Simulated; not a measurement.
# Ba2F2I2, PBE: a self-consistent calculation at fixed positions

Program: an electronic-structure code (development build), plane waves with its own PAW datasets. The cell is a known structure type with other elements put in, then strained and with its atoms displaced. It was generated, and needn't be a real material. It carries a charge of +1 e.

## Input

Lengths are in Å, energies in eV and positions fractional. Keys for the starting density, mixing and convergence are left out.

```yaml
crystal:
  lattice:
    - [4.730925, -0.000174, 0.000183]
    - [-0.000174, 4.733261, 0.000176]
    - [0.0003, 0.000289, 7.779494]
  atoms:
    - { symbol: Ba, position: [0.221332, 0.254834, 0.191042], spin: 0.1667 }
    - { symbol: Ba, position: [0.836009, 0.736454, 0.768396], spin: 0.1667 }
    - { symbol: F, position: [0.759867, 0.2147, 0.015442], spin: 0.1667 }
    - { symbol: F, position: [0.147219, 0.730325, 0.015928], spin: 0.1667 }
    - { symbol: I, position: [0.218692, 0.297616, 0.646986], spin: 0.1667 }
    - { symbol: I, position: [0.857418, 0.726727, 0.359589], spin: 0.1667 }
kpoints:
  mp_grid: { grid: [4, 4, 3], shift: [0.5, 0.5, 0.5] }
magnetization:
  spin_polarized: true
scf:
  occupations: { method: fermi_dirac, width: 0.0661 }
hamiltonian:
  pseudopotentials: { kind: paw }
  xc: pbe
basis:
  ecutwfc: 420
total_charge: 1.0
```

## Result

- Free energy: -28557.3376 eV per cell, -4759.5563 eV per atom (its zero depends on the PAW datasets)
- Energy extrapolated to zero smearing: -28557.3236 eV per cell
- Valence electrons: 67
- k-points at the start of the run: 24
- Spin: collinear
- Total spin moment of the cell: about 0.9 μB

Electrons near each atom are the smooth valence density's integral over a sphere (radii in Å: Ba 1.40, F 0.96, I 1.40). The spheres may overlap, only waves up to 11 Å⁻¹ are summed, and the values aren't ionic charges. The spin moments are the program's own, from other spheres that don't overlap.

| Atom | Electrons | Spin moment, μB |
|---|---|---|
| Ba 1 | 7.32 | 0.00 |
| Ba 2 | 7.39 | 0.01 |
| F 3 | 6.63 | 0.05 |
| F 4 | 6.67 | 0.04 |
| I 5 | 15.09 | 0.23 |
| I 6 | 15.05 | 0.33 |

Long-wave Fourier components of the smooth valence density, as the integral over the cell of the density times exp(-iG·r), in electrons:

| h k l | d, Å | Re | Im |
|---|---|---|---|
| 0 0 1 | 7.779 | -1.65 | -0.46 |
| 0 1 0 | 4.733 | -6.05 | 0.52 |
| 1 0 0 | 4.731 | 19.7 | -2.15 |
| 0 1 1 | 4.044 | 12.8 | -3.76 |
| 0 1 -1 | 4.043 | -5.07 | 0.00 |
| 1 0 1 | 4.042 | 6.39 | -1.55 |
| 1 0 -1 | 4.042 | -9.66 | 3.76 |
| 0 0 2 | 3.890 | -2.06 | -4.47 |
| 1 -1 0 | 3.346 | 13.9 | -5.65 |
| 1 1 0 | 3.346 | -18.3 | 12.9 |
| 1 -1 1 | 3.074 | -25.8 | 3.12 |
| 1 -1 -1 | 3.074 | -11.4 | -1.82 |
| 1 1 1 | 3.074 | 21.3 | -1.33 |
| 1 1 -1 | 3.074 | 18.2 | 3.02 |

This state isn't known to be the ground state.
